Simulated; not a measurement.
# Co8Dy4, PBE: a self-consistent calculation at fixed positions

Program: an electronic-structure code (development build), plane waves with its own PAW datasets. The cell matches entry 1524188 of the Crystallography Open Database, at 1.003 times its volume per atom.

## Input

Lengths are in Å, energies in eV and positions fractional. Keys for the starting density, mixing and convergence are left out.

```yaml
crystal:
  lattice:
    - [0.0, 3.60097665, 3.60097665]
    - [3.60097665, 0.0, 3.60097665]
    - [7.20195331, 7.20195331, 0.0]
  atoms:
    - { symbol: Co, position: [0.625, 0.625, 0.3125] }
    - { symbol: Co, position: [0.625, 0.625, 0.8125] }
    - { symbol: Co, position: [0.125, 0.625, 0.3125] }
    - { symbol: Co, position: [0.125, 0.625, 0.8125] }
    - { symbol: Co, position: [0.625, 0.625, 0.0625] }
    - { symbol: Co, position: [0.625, 0.625, 0.5625] }
    - { symbol: Co, position: [0.625, 0.125, 0.3125] }
    - { symbol: Co, position: [0.625, 0.125, 0.8125] }
    - { symbol: Dy, position: [0.0, 0.0, 0.0] }
    - { symbol: Dy, position: [0.0, 0.0, 0.5] }
    - { symbol: Dy, position: [0.25, 0.25, 0.125] }
    - { symbol: Dy, position: [0.25, 0.25, 0.625] }
kpoints:
  mp_grid: { grid: [4, 4, 2], shift: [0.0, 0.0, 0.0] }
magnetization:
  spin_polarized: true
scf:
  occupations: { method: fermi_dirac }
hamiltonian:
  pseudopotentials: { kind: paw }
  xc: pbe
basis:
  ecutwfc: 420
```

## Result

- Free energy: -83432.9328 eV per cell, -6952.7444 eV per atom (its zero depends on the PAW datasets)
- Energy extrapolated to zero smearing: -83432.4677 eV per cell
- Valence electrons: 216
- k-points at the start of the run: 20 (the crystal's symmetry wasn't imposed)
- Spin: collinear

Electrons near each atom are the smooth valence density's integral over a sphere (radii in Å: Co 1.39, Dy 1.40). The spheres may overlap, only waves up to 11 Å⁻¹ are summed, and the values aren't ionic charges. The spin moments are the program's own, from other spheres that don't overlap.

| Atom | Electrons | Spin moment, μB |
|---|---|---|
| Co 1 | 16.73 | 1.25 |
| Co 2 | 16.73 | 1.25 |
| Co 3 | 16.73 | 1.24 |
| Co 4 | 16.73 | 1.24 |
| Co 5 | 16.73 | 1.25 |
| Co 6 | 16.73 | 1.25 |
| Co 7 | 16.73 | 1.24 |
| Co 8 | 16.73 | 1.24 |
| Dy 9 | 17.97 | 4.59 |
| Dy 10 | 17.97 | 4.59 |
| Dy 11 | 17.97 | 4.59 |
| Dy 12 | 17.97 | 4.59 |

Long-wave Fourier components of the smooth valence density, as its integral over the cell times exp(-iG·r), in electrons:

| h k l | d, Å | Re | Im |
|---|---|---|---|
| 0 0 2 | 4.158 | -10.2 | 10.2 |
| 1 1 2 | 4.158 | -10.2 | -10.2 |
| 0 1 0 | 4.158 | -10.2 | 10.2 |
| 1 0 0 | 4.158 | -10.2 | 10.2 |
| 1 1 4 | 2.546 | 44.0 | 0.00 |
| 1 0 -2 | 2.546 | 44.0 | 0.00 |
| 0 1 -2 | 2.546 | 44.0 | 0.00 |
| 1 2 2 | 2.546 | 44.0 | 0.00 |
| 2 1 2 | 2.546 | 44.0 | 0.00 |
| 1 -1 0 | 2.546 | 44.0 | 0.00 |
| 0 1 4 | 2.171 | 47.7 | 47.7 |
| 1 0 4 | 2.171 | 47.7 | 47.7 |
| 1 2 4 | 2.171 | 47.7 | -47.7 |
| 2 1 4 | 2.171 | 47.7 | -47.7 |

This state isn't known to be the ground state. An open f shell has many self-consistent states, and a run often ends in a higher one.
